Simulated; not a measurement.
# Ru3B2Th, PBE: a self-consistent calculation at fixed positions

Program: an electronic-structure code (development build), plane waves with its own PAW datasets. The cell is disordered. It was generated, and needn't be a real material.

## Input

Lengths are in Å, energies in eV and positions fractional. Keys for the starting density, mixing and convergence are left out.

```yaml
crystal:
  lattice:
    - [4.330114, 0.312069, -0.124325]
    - [0.001385, 4.137888, 0.143476]
    - [0.282097, 0.410667, 4.615113]
  atoms:
    - { symbol: Ru, position: [0.682566, 0.562323, 0.712061] }
    - { symbol: Ru, position: [0.168536, 0.567912, 0.939394] }
    - { symbol: Ru, position: [0.680684, 0.743285, 0.194158] }
    - { symbol: B, position: [0.877726, 0.123262, 0.924762] }
    - { symbol: B, position: [0.139597, 0.658145, 0.359988] }
    - { symbol: Th, position: [0.300139, 0.114711, 0.556252] }
kpoints:
  mp_grid: { grid: [4, 5, 4], shift: [0.0, 0.5, 0.0] }
magnetization:
  spin_polarized: false
scf:
  occupations: { method: fermi_dirac }
  lower_state_search: "off"
hamiltonian:
  pseudopotentials: { kind: paw }
  xc: pbe
basis:
  ecutwfc: 420
```

## Result

- Free energy: -31177.9810 eV per cell, -5196.3302 eV per atom (its zero depends on the PAW datasets)
- Energy extrapolated to zero smearing: -31177.8936 eV per cell
- Valence electrons: 66
- k-points at the start of the run: 42
- Spin: not polarised

Electrons near each atom are the smooth valence density's integral over a sphere (radii in Å: Ru 1.40, B 1.15, Th 1.40). The spheres may overlap, only waves up to 11 Å⁻¹ are summed, and the values aren't ionic charges.

| Atom | Electrons |
|---|---|
| Ru 1 | 15.91 |
| Ru 2 | 15.87 |
| Ru 3 | 15.70 |
| B 4 | 2.93 |
| B 5 | 3.20 |
| Th 6 | 9.08 |

Long-wave Fourier components of the smooth valence density, as its integral over the cell times exp(-iG·r), in electrons:

| h k l | d, Å | Re | Im |
|---|---|---|---|
| 0 0 1 | 4.605 | 6.96 | 6.99 |
| 1 0 0 | 4.330 | -3.55 | 5.07 |
| 0 1 0 | 4.100 | -17.5 | 17.7 |
| 0 1 1 | 3.264 | -1.42 | -2.50 |
| 1 0 1 | 3.203 | 8.83 | -0.56 |
| 1 0 -1 | 3.108 | 2.61 | -2.83 |
| 1 1 0 | 3.082 | -11.0 | -5.22 |
| 0 1 -1 | 2.894 | -13.2 | 16.0 |
| 1 -1 0 | 2.882 | 7.94 | 0.54 |
| 1 1 1 | 2.705 | 2.75 | 16.2 |
| 1 -1 -1 | 2.518 | -11.9 | 12.4 |
| 1 1 -1 | 2.438 | -3.10 | 2.22 |
| 1 -1 1 | 2.375 | 1.59 | 6.50 |
| 0 0 2 | 2.302 | -5.04 | -2.78 |

This state isn't known to be the ground state.
